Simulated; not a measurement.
# Sc12Ge12Au12, a composed functional: a self-consistent calculation at fixed positions

Program: an electronic-structure code (development build), plane waves with its own PAW datasets. The cell is a slab in vacuum. It was generated, and needn't be a real material.

## Input

Lengths are in Å, energies in eV and positions fractional. Keys for the starting density, mixing and convergence are left out.

```yaml
crystal:
  lattice:
    - [6.776227, 0.0, 0.0]
    - [0.018626, 4.252258, 0.0]
    - [0.0, 0.0, 38.8755341]
  atoms:
    - { symbol: Sc, position: [0.982116, 0.427514, 0.28777373] }
    - { symbol: Sc, position: [0.987697, 0.914834, 0.39122689] }
    - { symbol: Sc, position: [0.981854, 0.487427, 0.47494511] }
    - { symbol: Sc, position: [0.989423, 0.972615, 0.58061685] }
    - { symbol: Sc, position: [0.040342, 0.453894, 0.66715588] }
    - { symbol: Sc, position: [0.064577, 0.988263, 0.78135349] }
    - { symbol: Sc, position: [0.508437, 0.400621, 0.29665075] }
    - { symbol: Sc, position: [0.496127, 0.906018, 0.38606777] }
    - { symbol: Sc, position: [0.532798, 0.505765, 0.48206638] }
    - { symbol: Sc, position: [0.545196, 0.921261, 0.57947495] }
    - { symbol: Sc, position: [0.545027, 0.530982, 0.67823629] }
    - { symbol: Sc, position: [0.539559, 0.976579, 0.77112638] }
    - { symbol: Ge, position: [0.314657, 0.441669, 0.21864651] }
    - { symbol: Ge, position: [0.335041, 0.865085, 0.3353656] }
    - { symbol: Ge, position: [0.316782, 0.568549, 0.41848785] }
    - { symbol: Ge, position: [0.274656, 0.942639, 0.52144064] }
    - { symbol: Ge, position: [0.346371, 0.478526, 0.61174224] }
    - { symbol: Ge, position: [0.283022, 0.900442, 0.71340302] }
    - { symbol: Ge, position: [0.830452, 0.017059, 0.25628022] }
    - { symbol: Ge, position: [0.819216, 0.431359, 0.3555187] }
    - { symbol: Ge, position: [0.778354, 0.960205, 0.45095529] }
    - { symbol: Ge, position: [0.874496, 0.498128, 0.55821926] }
    - { symbol: Ge, position: [0.817607, 0.981905, 0.6364156] }
    - { symbol: Ge, position: [0.859443, 0.450467, 0.73536458] }
    - { symbol: Au, position: [0.715929, 0.404479, 0.21921568] }
    - { symbol: Au, position: [0.703299, 0.912598, 0.32649663] }
    - { symbol: Au, position: [0.716053, 0.37989, 0.42281065] }
    - { symbol: Au, position: [0.720878, 0.99665, 0.50885289] }
    - { symbol: Au, position: [0.713662, 0.429001, 0.60649556] }
    - { symbol: Au, position: [0.737313, 0.916386, 0.71273467] }
    - { symbol: Au, position: [0.218876, 0.899213, 0.25787067] }
    - { symbol: Au, position: [0.177132, 0.514277, 0.35281494] }
    - { symbol: Au, position: [0.242215, 0.982098, 0.45009127] }
    - { symbol: Au, position: [0.224606, 0.434249, 0.54694139] }
    - { symbol: Au, position: [0.219441, 0.970917, 0.65219944] }
    - { symbol: Au, position: [0.276818, 0.419939, 0.73838017] }
kpoints:
  mp_grid: { grid: [3, 4, 1], shift: [0.0, 0.5, 0.0] }
magnetization:
  spin_polarized: false
scf:
  occupations: { method: gaussian, width: 0.0204 }
  lower_state_search: "off"
hamiltonian:
  pseudopotentials: { kind: paw }
  xc: { exchange: r2scan, correlation: pbe }
efield:
  axis: 3
  dipole_correction: true
basis:
  ecutwfc: 500
```

## Result

- Free energy: -235255.4907 eV per cell, -6534.8747 eV per atom (its zero depends on the PAW datasets)
- Energy extrapolated to zero smearing: -235255.4888 eV per cell
- Valence electrons: 528
- k-points at the start of the run: 6
- Spin: not polarised

Electrons near each atom are the smooth valence density's integral over a sphere (radii in Å: Sc 1.40, Ge 1.40, Au 1.40). The spheres may overlap, only waves up to 11 Å⁻¹ are summed, and the values aren't ionic charges.

| Atom | Electrons |
|---|---|
| Sc 1 | 9.58 |
| Sc 2 | 9.62 |
| Sc 3 | 9.53 |
| Sc 4 | 9.92 |
| Sc 5 | 9.68 |
| Sc 6 | 9.26 |
| Sc 7 | 9.43 |
| Sc 8 | 10.00 |
| Sc 9 | 9.60 |
| Sc 10 | 9.65 |
| Sc 11 | 9.55 |
| Sc 12 | 9.33 |
| Ge 13 | 12.62 |
| Ge 14 | 14.37 |
| Ge 15 | 13.64 |
| Ge 16 | 13.27 |
| Ge 17 | 13.20 |
| Ge 18 | 13.53 |
| Ge 19 | 13.22 |
| Ge 20 | 13.39 |
| Ge 21 | 13.98 |
| Ge 22 | 13.74 |
| Ge 23 | 13.41 |
| Ge 24 | 13.18 |
| Au 25 | 17.81 |
| Au 26 | 18.20 |
| Au 27 | 18.37 |
| Au 28 | 18.09 |
| Au 29 | 18.52 |
| Au 30 | 18.18 |
| Au 31 | 17.91 |
| Au 32 | 18.60 |
| Au 33 | 18.16 |
| Au 34 | 18.23 |
| Au 35 | 18.14 |
| Au 36 | 18.16 |

Long-wave Fourier components of the smooth valence density, as its integral over the cell times exp(-iG·r), in electrons:

| h k l | d, Å | Re | Im |
|---|---|---|---|
| 0 0 1 | 38.876 | -281 | -7.45 |
| 0 0 2 | 19.438 | -64.4 | -3.92 |
| 0 0 3 | 12.959 | 66.2 | -1.27 |
| 0 0 4 | 9.719 | 48.7 | 15.6 |
| 0 0 5 | 7.775 | -2.00 | 4.56 |
| 1 0 0 | 6.776 | 1.78 | 3.71 |
| 1 0 1 | 6.676 | 7.79 | -0.73 |
| 1 0 -1 | 6.676 | -11.9 | -11.9 |
| 0 0 6 | 6.479 | -49.7 | -19.3 |
| 1 0 2 | 6.399 | 0.40 | 5.83 |
| 1 0 -2 | 6.399 | -1.77 | 11.1 |
| 1 0 3 | 6.005 | -4.93 | 4.39 |
| 1 0 -3 | 6.005 | 11.5 | -9.56 |
| 1 0 4 | 5.559 | -0.40 | -16.9 |

This state isn't known to be the ground state.
